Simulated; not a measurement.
# Mo4Li4S8, PBE: a self-consistent calculation at fixed positions

Program: an electronic-structure code (development build), plane waves with its own PAW datasets. The cell is strained, with displaced atoms. It was generated, and needn't be a real material.

## Input

Lengths are in Å, energies in eV and positions fractional. Keys for the starting density, mixing and convergence are left out.

```yaml
crystal:
  lattice:
    - [3.751588, 5.395391, -0.047361]
    - [-3.19359, 5.399154, 0.040631]
    - [0.022138, 0.229803, 6.061922]
  atoms:
    - { symbol: Mo, position: [0.514696, 0.235455, 0.540425] }
    - { symbol: Mo, position: [0.501469, 0.77139, 0.504327] }
    - { symbol: Li, position: [0.047779, 0.697513, 0.002676] }
    - { symbol: Li, position: [0.972977, 0.257419, 0.994877] }
    - { symbol: Mo, position: [0.934231, 0.813588, 0.493946] }
    - { symbol: Mo, position: [0.079256, 0.191647, 0.51134] }
    - { symbol: S, position: [0.102573, 0.431572, 0.765588] }
    - { symbol: S, position: [0.914654, 0.567243, 0.239793] }
    - { symbol: S, position: [0.656852, 0.899629, 0.770796] }
    - { symbol: S, position: [0.327266, 0.104121, 0.22995] }
    - { symbol: S, position: [0.134792, 0.880337, 0.786401] }
    - { symbol: S, position: [0.874737, 0.117163, 0.209592] }
    - { symbol: S, position: [0.691995, 0.373033, 0.736556] }
    - { symbol: S, position: [0.33161, 0.614782, 0.27123] }
    - { symbol: Li, position: [0.526594, 0.198064, 0.006333] }
    - { symbol: Li, position: [0.472591, 0.812895, 0.994303] }
kpoints:
  mp_grid: { grid: [3, 3, 3], shift: [0.0, 0.5, 0.0] }
magnetization:
  spin_polarized: false
scf:
  occupations: { method: fermi_dirac }
  lower_state_search: "off"
hamiltonian:
  pseudopotentials: { kind: paw }
  xc: pbe
basis:
  ecutwfc: 420
```

## Result

- Free energy: -27866.1696 eV per cell, -1741.6356 eV per atom (its zero depends on the PAW datasets)
- Energy extrapolated to zero smearing: -27866.1315 eV per cell
- Valence electrons: 116
- k-points at the start of the run: 14
- Spin: not polarised

Electrons near each atom are the smooth valence density's integral over a sphere (radii in Å: Mo 1.40, Li 1.40, S 1.32). The spheres may overlap, only waves up to 11 Å⁻¹ are summed, and the values aren't ionic charges.

| Atom | Electrons |
|---|---|
| Mo 1 | 12.87 |
| Mo 2 | 12.78 |
| Li 3 | 4.26 |
| Li 4 | 4.32 |
| Mo 5 | 12.92 |
| Mo 6 | 13.00 |
| S 7 | 5.61 |
| S 8 | 5.58 |
| S 9 | 5.87 |
| S 10 | 5.69 |
| S 11 | 5.60 |
| S 12 | 5.58 |
| S 13 | 5.71 |
| S 14 | 5.51 |
| Li 15 | 3.40 |
| Li 16 | 3.54 |

Long-wave Fourier components of the smooth valence density, as the integral over the cell of the density times exp(-iG·r), in electrons:

| h k l | d, Å | Re | Im |
|---|---|---|---|
| 0 0 1 | 6.062 | -33.5 | 3.72 |
| 1 0 0 | 5.976 | 3.23 | -0.63 |
| 0 1 0 | 5.702 | 11.3 | -0.72 |
| 1 1 0 | 5.394 | -3.83 | -0.11 |
| 1 0 1 | 4.280 | -0.11 | -3.20 |
| 1 0 -1 | 4.231 | 7.04 | 2.25 |
| 0 1 1 | 4.215 | -4.86 | 0.09 |
| 1 1 1 | 4.107 | 0.06 | -0.14 |
| 0 1 -1 | 4.094 | -8.84 | -1.19 |
| 1 1 -1 | 3.956 | 3.44 | 0.32 |
| 1 -1 0 | 3.468 | 1.91 | 0.50 |
| 2 1 0 | 3.262 | -6.79 | 1.15 |
| 1 2 0 | 3.127 | -0.89 | -1.90 |
| 0 0 2 | 3.031 | 17.0 | -4.42 |

This state isn't known to be the ground state.
